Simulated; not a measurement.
# Pr2Sn2Au2, PBE: a self-consistent calculation at fixed positions

Program: an electronic-structure code (development build), plane waves with its own PAW datasets. The cell is a known structure type with other elements put in, then strained and with its atoms displaced. It was generated, and needn't be a real material.

## Input

Lengths are in Å, energies in eV and positions fractional. Keys for the starting density, mixing and convergence are left out.

```yaml
crystal:
  lattice:
    - [2.213023, 4.015503, -0.093049]
    - [-2.269336, 4.048015, -0.03826]
    - [-0.089433, -0.123749, 7.920108]
  atoms:
    - { symbol: Pr, position: [0.00112, 0.973301, 0.032572] }
    - { symbol: Pr, position: [0.993958, 0.043517, 0.491153] }
    - { symbol: Sn, position: [0.691222, 0.692132, 0.796416] }
    - { symbol: Sn, position: [0.32484, 0.325081, 0.304279] }
    - { symbol: Au, position: [0.664679, 0.6693, 0.235436] }
    - { symbol: Au, position: [0.283001, 0.362208, 0.734247] }
kpoints:
  mp_grid: { grid: [5, 5, 3], shift: [0.5, 0.5, 0.5] }
magnetization:
  spin_polarized: false
scf:
  occupations: { method: fermi_dirac, width: 0.0169 }
  lower_state_search: "off"
hamiltonian:
  pseudopotentials: { kind: paw }
  xc: pbe
basis:
  ecutwfc: 420
```

## Result

- Free energy: -52217.6513 eV per cell, -8702.9419 eV per atom (its zero depends on the PAW datasets)
- Energy extrapolated to zero smearing: -52217.6292 eV per cell
- Valence electrons: 92
- k-points at the start of the run: 38
- Spin: not polarised

Electrons near each atom are the smooth valence density's integral over a sphere (radii in Å: Pr 1.40, Sn 1.40, Au 1.40). The spheres may overlap, only waves up to 11 Å⁻¹ are summed, and the values aren't ionic charges.

| Atom | Electrons |
|---|---|
| Pr 1 | 10.45 |
| Pr 2 | 10.47 |
| Sn 3 | 12.56 |
| Sn 4 | 12.59 |
| Au 5 | 18.05 |
| Au 6 | 18.05 |

Long-wave Fourier components of the smooth valence density, as the integral over the cell of the density times exp(-iG·r), in electrons:

| h k l | d, Å | Re | Im |
|---|---|---|---|
| 0 0 1 | 7.915 | -0.95 | -2.73 |
| 1 1 0 | 4.030 | -14.2 | -0.20 |
| 0 0 2 | 3.958 | -29.3 | 4.25 |
| 0 1 0 | 3.941 | -9.28 | 1.24 |
| 1 0 0 | 3.892 | -3.04 | -1.05 |
| 1 1 -1 | 3.639 | 8.89 | 1.03 |
| 1 1 1 | 3.545 | -8.77 | -8.43 |
| 1 0 -1 | 3.544 | -8.30 | 4.35 |
| 0 1 1 | 3.535 | 6.39 | 7.28 |
| 0 1 -1 | 3.521 | -4.87 | 13.5 |
| 1 0 1 | 3.444 | 8.08 | 10.2 |
| 1 1 -2 | 2.870 | 31.1 | 5.12 |
| 1 0 -2 | 2.827 | 22.6 | 4.55 |
| 0 1 2 | 2.800 | 27.5 | -5.24 |

This state isn't known to be the ground state. Spin polarisation was switched off, and a magnetic state may lie much lower.
